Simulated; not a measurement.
# Pb4Au4Ho4, a composed functional +U: a self-consistent calculation at fixed positions

Program: an electronic-structure code (development build), plane waves with its own PAW datasets. The cell is strained, with displaced atoms. It was generated, and needn't be a real material.

## Input

Lengths are in Å, energies in eV and positions fractional. Keys for the starting density, mixing and convergence are left out.

```yaml
crystal:
  lattice:
    - [-3.463707, 0.052596, 3.432926]
    - [3.464061, -6.829073, 3.328087]
    - [3.396387, 6.866591, 3.470798]
  atoms:
    - { symbol: Pb, position: [0.023592, 0.99912, 0.001668] }
    - { symbol: Pb, position: [0.00454, 0.503554, 0.501083] }
    - { symbol: Pb, position: [0.506569, 0.9983, 0.498356] }
    - { symbol: Pb, position: [0.510091, 0.504758, 0.994789] }
    - { symbol: Au, position: [0.015208, 0.120744, 0.376505] }
    - { symbol: Au, position: [0.014573, 0.62703, 0.864663] }
    - { symbol: Au, position: [0.485084, 0.130392, 0.870233] }
    - { symbol: Au, position: [0.492692, 0.623565, 0.365242] }
    - { symbol: Ho, position: [0.997426, 0.241532, 0.745639] }
    - { symbol: Ho, position: [0.006287, 0.739359, 0.250041] }
    - { symbol: Ho, position: [0.523025, 0.250892, 0.239491] }
    - { symbol: Ho, position: [0.493586, 0.744398, 0.755333] }
kpoints:
  mp_grid: { grid: [4, 3, 3], shift: [0.5, 0.5, 0.5] }
magnetization:
  spin_polarized: false
scf:
  occupations: { method: fermi_dirac }
hamiltonian:
  pseudopotentials: { kind: paw }
  xc: { exchange: r2scan, correlation: pbesol }
  hubbard:
    projectors: all-electron-ortho-atomic
    sites: [{ species: Ho, l: f, u_eff: 3.4 }]
basis:
  ecutwfc: 500
```

## Result

- Free energy: -145813.0766 eV per cell, -12151.0897 eV per atom (its zero depends on the PAW datasets)
- Energy extrapolated to zero smearing: -145812.8529 eV per cell
- Valence electrons: 216
- k-points at the start of the run: 18
- Spin: not polarised

Electrons near each atom are the smooth valence density's integral over a sphere (radii in Å: Pb 1.40, Au 1.40, Ho 1.40). The spheres may overlap, only waves up to 11 Å⁻¹ are summed, and the values aren't ionic charges.

| Atom | Electrons |
|---|---|
| Pb 1 | 12.13 |
| Pb 2 | 12.13 |
| Pb 3 | 12.11 |
| Pb 4 | 12.14 |
| Au 5 | 17.96 |
| Au 6 | 18.01 |
| Au 7 | 18.00 |
| Au 8 | 18.00 |
| Ho 9 | 18.81 |
| Ho 10 | 18.81 |
| Ho 11 | 18.79 |
| Ho 12 | 18.83 |

Eigenvalues of the Hubbard occupation matrices (for one spin):

- Ho 9 4f: 0.01 0.20 1.00 1.00 1.00 1.00 1.00
- Ho 10 4f: 0.01 0.20 1.00 1.00 1.00 1.00 1.00
- Ho 11 4f: 0.01 0.20 1.00 1.00 1.00 1.00 1.00
- Ho 12 4f: 0.01 0.20 1.00 1.00 1.00 1.00 1.00

Long-wave Fourier components of the smooth valence density, as its integral over the cell times exp(-iG·r), in electrons:

| h k l | d, Å | Re | Im |
|---|---|---|---|
| 0 0 1 | 7.922 | 0.84 | 0.79 |
| 0 1 0 | 7.863 | -1.09 | 0.80 |
| 0 1 -1 | 6.846 | -1.31 | -1.04 |
| 1 0 0 | 4.876 | 0.03 | -4.53 |
| 0 1 1 | 4.829 | -0.07 | 0.79 |
| 1 -1 0 | 4.181 | -2.12 | -2.38 |
| 1 0 1 | 4.162 | -0.68 | -0.55 |
| 1 0 -1 | 4.143 | -5.80 | -1.88 |
| 0 1 -2 | 4.139 | 7.06 | -1.13 |
| 0 2 -1 | 4.114 | -4.12 | 1.84 |
| 1 1 0 | 4.107 | 4.54 | -1.31 |
| 1 -1 1 | 4.013 | -23.3 | -55.9 |
| 0 0 2 | 3.961 | -28.8 | 55.6 |
| 0 2 0 | 3.932 | -24.9 | -62.3 |

This state isn't known to be the ground state.
